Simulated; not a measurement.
# O3TmCr, r2SCAN with spin-orbit coupling: a self-consistent calculation at fixed positions

Program: an electronic-structure code (development build), plane waves with its own PAW datasets. The cell is a known structure type with other elements put in, at an estimated volume. It was generated, and needn't be a real material.

## Input

Lengths are in Å, energies in eV and positions fractional. Keys for the starting density, mixing and convergence are left out.

```yaml
crystal:
  lattice:
    - [3.742445, 0.0, 0.0]
    - [0.0, 3.742445, 0.0]
    - [0.0, 0.0, 3.742445]
  atoms:
    - { symbol: O, position: [0.5, 0.5, 0.0] }
    - { symbol: O, position: [0.0, 0.5, 0.5] }
    - { symbol: O, position: [0.5, 0.0, 0.5] }
    - { symbol: Tm, position: [0.0, 0.0, 0.0], spin: 2, spin_axis: [0.0, 0.0, 1.0] }
    - { symbol: Cr, position: [0.5, 0.5, 0.5], spin: -3, spin_axis: [0.0, 0.0, 1.0] }
kpoints:
  mp_grid: { grid: [5, 5, 5], shift: [0.5, 0.5, 0.5] }
magnetization:
  noncollinear: true
  spin_orbit: true
scf:
  occupations: { method: fermi_dirac, width: 0.0236 }
hamiltonian:
  pseudopotentials: { kind: paw_fr }
  xc: r2scan
basis:
  ecutwfc: 500
```

## Result

- Free energy: -17993.7398 eV per cell, -3598.7480 eV per atom (its zero depends on the PAW datasets)
- Energy extrapolated to zero smearing: -17993.7342 eV per cell
- Valence electrons: 55
- k-points at the start of the run: 18
- Spin: spinor wavefunctions
- Total spin moment of the cell: about (0.0, 0.0, -1.1) μB

Electrons near each atom are the smooth valence density's integral over a sphere (radii in Å: O 0.95, Tm 1.40, Cr 1.40). The spheres may overlap, only waves up to 11 Å⁻¹ are summed, and the values aren't ionic charges. The spin moments are the program's own, under a smooth weight round each atom that overlaps its neighbours', so an atom can show some of a neighbour's spin and they needn't add up to the total.

| Atom | Electrons | Spin moment (x, y, z), μB |
|---|---|---|
| O 1 | 5.83 | 0.00, 0.00, -0.34 |
| O 2 | 5.83 | 0.00, 0.00, -0.35 |
| O 3 | 5.83 | 0.00, 0.00, -0.35 |
| Tm 4 | 20.61 | 0.00, 0.00, 1.55 |
| Cr 5 | 15.27 | 0.00, 0.00, -2.29 |

Long-wave Fourier components of the smooth valence density, as the integral over the cell of the density times exp(-iG·r), in electrons:

| h k l | d, Å | Re | Im |
|---|---|---|---|
| 0 0 1 | 3.742 | 1.91 | 0.00 |
| 0 1 0 | 3.742 | 1.90 | 0.00 |
| 1 0 0 | 3.742 | 1.90 | 0.00 |
| 0 1 1 | 2.646 | 18.9 | 0.00 |
| 0 1 -1 | 2.646 | 18.9 | 0.00 |
| 1 0 1 | 2.646 | 18.9 | 0.00 |
| 1 0 -1 | 2.646 | 18.9 | 0.00 |
| 1 1 0 | 2.646 | 18.8 | 0.00 |
| 1 -1 0 | 2.646 | 18.8 | 0.00 |
| 1 1 1 | 2.161 | 15.4 | 0.00 |
| 1 1 -1 | 2.161 | 15.4 | 0.00 |
| 1 -1 1 | 2.161 | 15.4 | 0.00 |
| 1 -1 -1 | 2.161 | 15.4 | 0.00 |
| 0 0 2 | 1.871 | 25.2 | 0.00 |

A later search on this cell and these settings reached a state 2.7 meV per atom lower, so the state above isn't the ground state. An open f shell has many self-consistent states, and a run often ends in a higher one.
